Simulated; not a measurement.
# CdHgS2, a composed functional: a self-consistent calculation at fixed positions

Program: an electronic-structure code (development build), plane waves with its own PAW datasets. The cell is a known structure type with other elements put in, at an estimated volume. It was generated, and needn't be a real material.

## Input

Lengths are in Å, energies in eV and positions fractional. Keys for the starting density, mixing and convergence are left out.

```yaml
crystal:
  lattice:
    - [1.815843, 3.14513, 0.0]
    - [-1.815843, 3.14513, 0.0]
    - [0.0, 0.0, 6.785127]
  atoms:
    - { symbol: Cd, position: [0.0, 0.0, 0.0] }
    - { symbol: Hg, position: [0.0, 0.0, 0.5] }
    - { symbol: S, position: [0.3333, 0.3334, 0.245] }
    - { symbol: S, position: [0.6667, 0.6666, 0.755] }
kpoints:
  mp_grid: { grid: [3, 3, 2], shift: [0, 0, 0] }
magnetization:
  spin_polarized: false
scf:
  occupations: { method: fermi_dirac, width: 0.128 }
hamiltonian:
  pseudopotentials: { kind: paw }
  xc: { preset: r2scan0, exx: 0.171 }
basis:
  ecutwfc: 500
```

## Result

The hybrid ran on the mesh above. Its free energy and density were then corrected to a 6×6×3 mesh, by adding the change that an r2SCAN run showed between the two meshes.

- Free energy: -23906.1987 eV per cell, -5976.5497 eV per atom (its zero depends on the PAW datasets)
- Valence electrons: 52
- k-points at the start of the run: 8
- Spin: not polarised

Electrons near each atom are the smooth valence density's integral over a sphere (radii in Å: Cd 1.40, Hg 1.40, S 1.32). The spheres may overlap, only waves up to 11 Å⁻¹ are summed, and the values aren't ionic charges.

| Atom | Electrons |
|---|---|
| Cd 1 | 18.66 |
| Hg 2 | 18.48 |
| S 3 | 5.42 |
| S 4 | 5.42 |

Long-wave Fourier components of the smooth valence density, as its integral over the cell times exp(-iG·r), in electrons:

| h k l | d, Å | Re | Im |
|---|---|---|---|
| 0 0 1 | 6.785 | 0.55 | 0.00 |
| 0 0 2 | 3.393 | 21.6 | 0.00 |
| 0 1 0 | 3.145 | 24.0 | 0.00 |
| 1 0 0 | 3.145 | 24.0 | 0.00 |
| 1 1 0 | 3.145 | 24.0 | 0.00 |
| 0 1 1 | 2.853 | -3.23 | 0.00 |
| 0 1 -1 | 2.853 | 5.11 | 0.00 |
| 1 0 1 | 2.853 | -3.23 | 0.00 |
| 1 0 -1 | 2.853 | 5.11 | 0.00 |
| 1 1 1 | 2.853 | 5.11 | 0.00 |
| 1 1 -1 | 2.853 | -3.23 | 0.00 |
| 0 1 2 | 2.307 | 21.7 | 0.00 |
| 0 1 -2 | 2.307 | 22.1 | 0.00 |
| 1 0 2 | 2.307 | 21.7 | 0.00 |

This state isn't known to be the ground state.
